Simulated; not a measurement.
# O2La2S, r2SCAN with spin-orbit coupling: a self-consistent calculation at fixed positions

Program: an electronic-structure code (development build), plane waves with its own PAW datasets. The cell is strained, with displaced atoms. It was generated, and needn't be a real material.

## Input

Lengths are in Å, energies in eV and positions fractional. Keys for the starting density, mixing and convergence are left out.

```yaml
crystal:
  lattice:
    - [4.070925, -0.07817, -0.00408]
    - [-2.10316, 3.518343, -0.017327]
    - [-0.006993, -0.038325, 7.014914]
  atoms:
    - { symbol: O, position: [0.698128, 0.370289, 0.620938] }
    - { symbol: O, position: [0.328644, 0.679507, 0.368918] }
    - { symbol: La, position: [0.629496, 0.308568, 0.295635] }
    - { symbol: La, position: [0.324615, 0.677985, 0.703292] }
    - { symbol: S, position: [0.994737, 0.961367, 0.006827] }
kpoints:
  mp_grid: { grid: [5, 5, 3], shift: [0.0, 0.0, 0.5] }
magnetization:
  noncollinear: true
  spin_orbit: true
scf:
  occupations: { method: cold, width: 0.025 }
hamiltonian:
  pseudopotentials: { kind: paw_fr }
  xc: r2scan
basis:
  ecutwfc: 500
```

## Result

- Free energy: -14555.5435 eV per cell, -2911.1087 eV per atom (its zero depends on the PAW datasets)
- Energy extrapolated to zero smearing: -14555.5435 eV per cell
- Valence electrons: 40
- k-points at the start of the run: 38
- Spin: spinor wavefunctions, with every site's spin moment under 0.01 μB

Electrons near each atom are the smooth valence density's integral over a sphere (radii in Å: O 0.95, La 1.40, S 1.32). The spheres may overlap, only waves up to 11 Å⁻¹ are summed, and the values aren't ionic charges.

| Atom | Electrons |
|---|---|
| O 1 | 5.76 |
| O 2 | 5.75 |
| La 3 | 8.30 |
| La 4 | 8.26 |
| S 5 | 5.37 |

Long-wave Fourier components of the smooth valence density, as the integral over the cell of the density times exp(-iG·r), in electrons:

| h k l | d, Å | Re | Im |
|---|---|---|---|
| 0 0 1 | 7.015 | -7.77 | -0.53 |
| 1 -1 0 | 3.572 | -7.42 | -1.70 |
| 0 0 2 | 3.507 | -5.18 | -0.34 |
| 0 1 0 | 3.477 | -6.39 | 1.55 |
| 1 0 0 | 3.454 | -6.38 | -0.36 |
| 1 -1 1 | 3.188 | 6.34 | -0.41 |
| 1 -1 -1 | 3.179 | 9.39 | 0.25 |
| 0 1 -1 | 3.129 | 9.68 | 1.47 |
| 1 0 -1 | 3.108 | 6.42 | -1.56 |
| 0 1 1 | 3.102 | 5.53 | -0.89 |
| 1 0 1 | 3.090 | 7.37 | 1.32 |
| 1 -1 2 | 2.507 | 0.16 | -0.87 |
| 1 -1 -2 | 2.498 | 8.27 | -0.18 |
| 0 1 -2 | 2.483 | 7.06 | -0.91 |

This state isn't known to be the ground state.
